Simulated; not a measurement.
# Ru2Sb4, PBE: a self-consistent calculation at fixed positions

Program: an electronic-structure code (development build), plane waves with its own PAW datasets. The cell is a known structure type with other elements put in, at an estimated volume. It was generated, and needn't be a real material.

## Input

Lengths are in Å, energies in eV and positions fractional. Keys for the starting density, mixing and convergence are left out.

```yaml
crystal:
  lattice:
    - [5.82854721, 0.0, 0.0]
    - [0.0, 6.53283331, 0.0]
    - [0.0, 0.0, 3.19496842]
  atoms:
    - { symbol: Ru, position: [0.0, 0.0, 0.0] }
    - { symbol: Ru, position: [0.5, 0.5, 0.5] }
    - { symbol: Sb, position: [0.1875, 0.3579, 0.0027] }
    - { symbol: Sb, position: [0.8125, 0.6421, 0.0027] }
    - { symbol: Sb, position: [0.3125, 0.8579, 0.5027] }
    - { symbol: Sb, position: [0.6875, 0.1421, 0.5027] }
kpoints:
  mp_grid: { grid: [3, 3, 6], shift: [0.0, 0.0, 0.0] }
magnetization:
  spin_polarized: false
scf:
  occupations: { method: fermi_dirac, width: 0.0313 }
hamiltonian:
  pseudopotentials: { kind: paw }
  xc: pbe
basis:
  ecutwfc: 420
```

## Result

- Free energy: -37696.2679 eV per cell, -6282.7113 eV per atom (its zero depends on the PAW datasets)
- Energy extrapolated to zero smearing: -37696.2652 eV per cell
- Valence electrons: 92
- k-points at the start of the run: 16
- Spin: not polarised

Electrons near each atom are the smooth valence density's integral over a sphere (radii in Å: Ru 1.40, Sb 1.40). The spheres may overlap, only waves up to 11 Å⁻¹ are summed, and the values aren't ionic charges.

| Atom | Electrons |
|---|---|
| Ru 1 | 15.49 |
| Ru 2 | 15.49 |
| Sb 3 | 13.31 |
| Sb 4 | 13.31 |
| Sb 5 | 13.31 |
| Sb 6 | 13.31 |

Long-wave Fourier components of the smooth valence density, as its integral over the cell times exp(-iG·r), in electrons:

| h k l | d, Å | Re | Im |
|---|---|---|---|
| 1 1 0 | 4.349 | 14.1 | 0.00 |
| 1 -1 0 | 4.349 | 14.1 | 0.00 |
| 0 2 0 | 3.266 | 12.7 | 0.00 |
| 2 0 0 | 2.914 | -5.61 | 0.00 |
| 0 1 1 | 2.870 | -2.82 | 0.37 |
| 0 1 -1 | 2.870 | -2.82 | -0.37 |
| 1 2 0 | 2.849 | 30.5 | 0.00 |
| 1 -2 0 | 2.849 | -30.5 | 0.00 |
| 1 0 1 | 2.802 | 31.2 | -0.22 |
| 1 0 -1 | 2.802 | 31.2 | 0.22 |
| 2 1 0 | 2.662 | -17.6 | 0.00 |
| 2 -1 0 | 2.662 | 17.6 | 0.00 |
| 1 1 1 | 2.575 | -22.2 | 0.38 |
| 1 1 -1 | 2.575 | -22.2 | -0.38 |

This state isn't known to be the ground state.
